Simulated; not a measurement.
# Cd2Sn2Li4S8, a composed functional: a self-consistent calculation at fixed positions

Program: an electronic-structure code (development build), plane waves with its own PAW datasets. The cell is a known structure type with other elements put in, at an estimated volume, with no exact symmetry. It was generated, and needn't be a real material.

## Input

Lengths are in Å, energies in eV and positions fractional. Keys for the starting density, mixing and convergence are left out.

```yaml
crystal:
  lattice:
    - [7.88565796, -0.13266997, -0.2519969]
    - [-0.11745101, 7.12090177, -0.0292473]
    - [-0.20742384, -0.02719338, 6.42953974]
  atoms:
    - { symbol: Cd, position: [0.991642, 0.851592, 0.364993] }
    - { symbol: Cd, position: [0.512958, 0.152186, 0.855498] }
    - { symbol: Sn, position: [0.495081, 0.825879, 0.344743] }
    - { symbol: Sn, position: [0.011248, 0.158979, 0.893627] }
    - { symbol: Li, position: [0.760916, 0.686128, 0.850592] }
    - { symbol: Li, position: [0.733321, 0.335184, 0.405904] }
    - { symbol: Li, position: [0.256615, 0.66905, 0.90289] }
    - { symbol: Li, position: [0.238111, 0.332196, 0.380686] }
    - { symbol: S, position: [0.985288, 0.873433, 0.790115] }
    - { symbol: S, position: [0.507834, 0.135398, 0.265566] }
    - { symbol: S, position: [0.73019, 0.666779, 0.236745] }
    - { symbol: S, position: [0.789158, 0.333368, 0.76016] }
    - { symbol: S, position: [0.269894, 0.70574, 0.274201] }
    - { symbol: S, position: [0.230055, 0.319486, 0.738044] }
    - { symbol: S, position: [0.507188, 0.832143, 0.714791] }
    - { symbol: S, position: [0.979112, 0.185997, 0.217702] }
kpoints:
  mp_grid: { grid: [3, 3, 3], shift: [0.5, 0.5, 0.5] }
magnetization:
  spin_polarized: false
scf:
  occupations: { method: fermi_dirac }
  lower_state_search: "off"
hamiltonian:
  pseudopotentials: { kind: paw }
  xc: { exchange: { rpbe: 0.63, b88: 0.37 }, correlation: lyp }
basis:
  ecutwfc: 420
```

## Result

- Free energy: -36677.2649 eV per cell, -2292.3291 eV per atom (its zero depends on the PAW datasets)
- Energy extrapolated to zero smearing: -36677.2649 eV per cell
- Valence electrons: 128
- k-points at the start of the run: 14
- Spin: not polarised

Electrons near each atom are the smooth valence density's integral over a sphere (radii in Å: Cd 1.40, Sn 1.40, Li 1.40, S 1.32). The spheres may overlap, only waves up to 11 Å⁻¹ are summed, and the values aren't ionic charges.

| Atom | Electrons |
|---|---|
| Cd 1 | 18.69 |
| Cd 2 | 18.72 |
| Sn 3 | 13.02 |
| Sn 4 | 12.99 |
| Li 5 | 2.92 |
| Li 6 | 2.85 |
| Li 7 | 2.60 |
| Li 8 | 2.72 |
| S 9 | 5.61 |
| S 10 | 5.48 |
| S 11 | 5.43 |
| S 12 | 5.48 |
| S 13 | 5.86 |
| S 14 | 5.44 |
| S 15 | 5.48 |
| S 16 | 5.62 |

Long-wave Fourier components of the smooth valence density, as the integral over the cell of the density times exp(-iG·r), in electrons:

| h k l | d, Å | Re | Im |
|---|---|---|---|
| 1 0 0 | 7.870 | 0.55 | 2.88 |
| 0 1 0 | 7.118 | 31.9 | 0.24 |
| 0 0 1 | 6.419 | 1.76 | -1.40 |
| 1 -1 0 | 5.370 | 0.21 | -4.00 |
| 1 1 0 | 5.193 | 0.88 | 4.78 |
| 1 0 -1 | 5.139 | -2.36 | 8.11 |
| 1 0 1 | 4.825 | -3.93 | -6.21 |
| 0 1 -1 | 4.791 | -28.9 | -24.1 |
| 0 1 1 | 4.744 | 32.5 | -25.0 |
| 1 -1 -1 | 4.195 | -5.47 | 6.69 |
| 1 1 -1 | 4.139 | 0.00 | 5.81 |
| 1 -1 1 | 4.047 | -1.81 | -3.67 |
| 1 1 1 | 3.942 | -5.87 | -9.03 |
| 2 0 0 | 3.935 | 42.2 | -0.12 |

This state isn't known to be the ground state.
